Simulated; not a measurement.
# S17Ta2Na2Ca3Hg3Ge2K2, r2SCAN: a self-consistent calculation at fixed positions

Program: an electronic-structure code (development build), plane waves with its own PAW datasets. The cell is a stack of two films. It was generated, and needn't be a real material.

## Input

Lengths are in Å, energies in eV and positions fractional. Keys for the starting density, mixing and convergence are left out.

```yaml
crystal:
  lattice:
    - [6.73306, -0.18246, 0.004843]
    - [0.581584, -9.517434, -0.139798]
    - [0.009055, 0.174063, 12.351245]
  atoms:
    - { symbol: S, position: [0.749909, 0.371214, 0.175755] }
    - { symbol: S, position: [0.277081, 0.329427, 0.080788] }
    - { symbol: S, position: [0.166904, 0.46646, 0.353658] }
    - { symbol: S, position: [0.735741, 0.725277, 0.124896] }
    - { symbol: S, position: [0.265045, 0.776549, 0.216035] }
    - { symbol: S, position: [0.666574, 0.852599, 0.380421] }
    - { symbol: S, position: [0.686256, 0.986774, 0.027672] }
    - { symbol: S, position: [0.688542, 0.110328, 0.261378] }
    - { symbol: S, position: [0.302128, 0.044448, 0.143725] }
    - { symbol: Ta, position: [0.564485, 0.21541, 0.089626] }
    - { symbol: Ta, position: [0.565667, 0.892161, 0.204325] }
    - { symbol: Na, position: [0.049217, 0.787033, 0.410896] }
    - { symbol: Na, position: [0.560056, 0.536444, 0.327371] }
    - { symbol: Ca, position: [0.056465, 0.218724, 0.261672] }
    - { symbol: Ca, position: [0.053022, 0.890897, 0.033036] }
    - { symbol: Ca, position: [0.049552, 0.548603, 0.144219] }
    - { symbol: Hg, position: [0.586683, 0.142516, 0.621781] }
    - { symbol: Hg, position: [0.997554, 0.134123, 0.868882] }
    - { symbol: Hg, position: [0.727188, 0.635488, 0.70382] }
    - { symbol: Ge, position: [0.58473, 0.899318, 0.894512] }
    - { symbol: Ge, position: [0.121545, 0.375562, 0.656571] }
    - { symbol: S, position: [0.445462, 0.096073, 0.835447] }
    - { symbol: S, position: [0.012431, 0.188756, 0.574979] }
    - { symbol: S, position: [0.452982, 0.713501, 0.822177] }
    - { symbol: S, position: [0.985337, 0.568328, 0.579072] }
    - { symbol: S, position: [0.651971, 0.900491, 0.557025] }
    - { symbol: S, position: [0.460632, 0.388856, 0.638846] }
    - { symbol: S, position: [0.928077, 0.886701, 0.863028] }
    - { symbol: S, position: [0.007146, 0.380445, 0.827234] }
    - { symbol: K, position: [0.165299, 0.869849, 0.623324] }
    - { symbol: K, position: [0.514857, 0.398703, 0.916486] }
kpoints:
  mp_grid: { grid: [3, 2, 2], shift: [0.5, 0.0, 0.0] }
magnetization:
  spin_polarized: false
scf:
  occupations: { method: fermi_dirac }
  lower_state_search: "off"
hamiltonian:
  pseudopotentials: { kind: paw }
  xc: r2scan
basis:
  ecutwfc: 500
```

## Result

- Free energy: -96923.5805 eV per cell, -3126.5671 eV per atom (its zero depends on the PAW datasets)
- Energy extrapolated to zero smearing: -96923.4621 eV per cell
- Valence electrons: 282
- k-points at the start of the run: 8
- Spin: not polarised

Electrons near each atom are the smooth valence density's integral over a sphere (radii in Å: S 1.32, Ta 1.40, Na 1.40, Ca 1.40, Hg 1.40, Ge 1.40, K 1.40). The spheres may overlap, only waves up to 11 Å⁻¹ are summed, and the values aren't ionic charges.

| Atom | Electrons |
|---|---|
| S 1 | 5.56 |
| S 2 | 5.70 |
| S 3 | 5.25 |
| S 4 | 5.71 |
| S 5 | 5.45 |
| S 6 | 5.50 |
| S 7 | 6.01 |
| S 8 | 5.50 |
| S 9 | 5.63 |
| Ta 10 | 11.61 |
| Ta 11 | 11.79 |
| Na 12 | 8.23 |
| Na 13 | 8.20 |
| Ca 14 | 8.48 |
| Ca 15 | 8.80 |
| Ca 16 | 8.54 |
| Hg 17 | 18.58 |
| Hg 18 | 18.62 |
| Hg 19 | 18.62 |
| Ge 20 | 13.70 |
| Ge 21 | 13.28 |
| S 22 | 5.36 |
| S 23 | 5.30 |
| S 24 | 5.36 |
| S 25 | 5.38 |
| S 26 | 5.31 |
| S 27 | 5.30 |
| S 28 | 5.56 |
| S 29 | 5.35 |
| K 30 | 7.82 |
| K 31 | 7.93 |

Long-wave Fourier components of the smooth valence density, as its integral over the cell times exp(-iG·r), in electrons:

| h k l | d, Å | Re | Im |
|---|---|---|---|
| 0 0 1 | 12.347 | 21.5 | 20.2 |
| 0 1 0 | 9.495 | 25.0 | -9.99 |
| 0 1 -1 | 7.634 | 12.4 | -9.30 |
| 0 1 1 | 7.424 | 35.2 | -6.73 |
| 1 0 0 | 6.709 | -6.43 | 26.3 |
| 0 0 2 | 6.174 | -29.4 | -32.3 |
| 1 0 1 | 5.904 | -17.9 | 8.25 |
| 1 0 -1 | 5.886 | 3.91 | -2.31 |
| 1 1 0 | 5.722 | -31.4 | 8.67 |
| 1 -1 0 | 5.265 | 0.88 | 17.0 |
| 0 1 -2 | 5.245 | 36.3 | -14.6 |
| 1 1 -1 | 5.220 | -3.99 | 2.38 |
| 1 1 1 | 5.163 | 17.1 | -13.6 |
| 0 1 2 | 5.109 | 5.00 | 9.63 |

This state isn't known to be the ground state.
